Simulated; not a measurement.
# S2Tl4, r2SCAN: a self-consistent calculation at fixed positions

Program: an electronic-structure code (development build), plane waves with its own PAW datasets. The cell matches entry 1537310 of the Crystallography Open Database, at 1.011 times its volume per atom.

## Input

Lengths are in Å, energies in eV and positions fractional. Keys for the starting density, mixing and convergence are left out.

```yaml
crystal:
  lattice:
    - [6.192912, 0.0, 0.0]
    - [-3.096456, 5.363222, 0.0]
    - [0.0, 0.0, 8.08993]
  atoms:
    - { symbol: S, position: [0.3333, 0.6667, 0.25] }
    - { symbol: S, position: [0.6666, 0.3333, 0.75] }
    - { symbol: Tl, position: [0.0, 0.0, 0.0] }
    - { symbol: Tl, position: [0.0, 0.0, 0.5] }
    - { symbol: Tl, position: [0.6667, 0.3333, 0.25] }
    - { symbol: Tl, position: [0.3334, 0.6667, 0.75] }
kpoints:
  mp_grid: { grid: [4, 4, 3], shift: [0.0, 0.0, 0.5] }
magnetization:
  spin_polarized: false
scf:
  occupations: { method: fermi_dirac, width: 0.0264 }
  lower_state_search: "off"
hamiltonian:
  pseudopotentials: { kind: paw }
  xc: r2scan
basis:
  ecutwfc: 500
```

## Result

- Free energy: -47644.8461 eV per cell, -7940.8077 eV per atom (its zero depends on the PAW datasets)
- Energy extrapolated to zero smearing: -47644.8461 eV per cell
- Valence electrons: 64
- k-points at the start of the run: 14
- Spin: not polarised

Electrons near each atom are the smooth valence density's integral over a sphere (radii in Å: S 1.32, Tl 1.40). The spheres may overlap, only waves up to 11 Å⁻¹ are summed, and the values aren't ionic charges.

| Atom | Electrons |
|---|---|
| S 1 | 4.99 |
| S 2 | 4.99 |
| Tl 3 | 11.07 |
| Tl 4 | 11.07 |
| Tl 5 | 11.09 |
| Tl 6 | 11.09 |

Long-wave Fourier components of the smooth valence density, as its integral over the cell times exp(-iG·r), in electrons:

| h k l | d, Å | Re | Im |
|---|---|---|---|
| 0 1 0 | 5.363 | 5.23 | 0.00 |
| 1 0 0 | 5.363 | 5.22 | 0.00 |
| 1 -1 0 | 5.363 | 5.22 | 0.00 |
| 0 1 1 | 4.470 | -8.76 | 0.00 |
| 0 1 -1 | 4.470 | 8.76 | 0.00 |
| 1 0 1 | 4.470 | 8.76 | -0.01 |
| 1 0 -1 | 4.470 | -8.76 | 0.01 |
| 1 -1 1 | 4.470 | -8.76 | 0.01 |
| 1 -1 -1 | 4.470 | 8.76 | -0.01 |
| 0 0 2 | 4.045 | -7.91 | 0.00 |
| 0 1 2 | 3.229 | 25.2 | 0.00 |
| 0 1 -2 | 3.229 | 25.2 | 0.00 |
| 1 0 2 | 3.229 | 25.2 | 0.00 |
| 1 0 -2 | 3.229 | 25.2 | 0.00 |

This state isn't known to be the ground state.
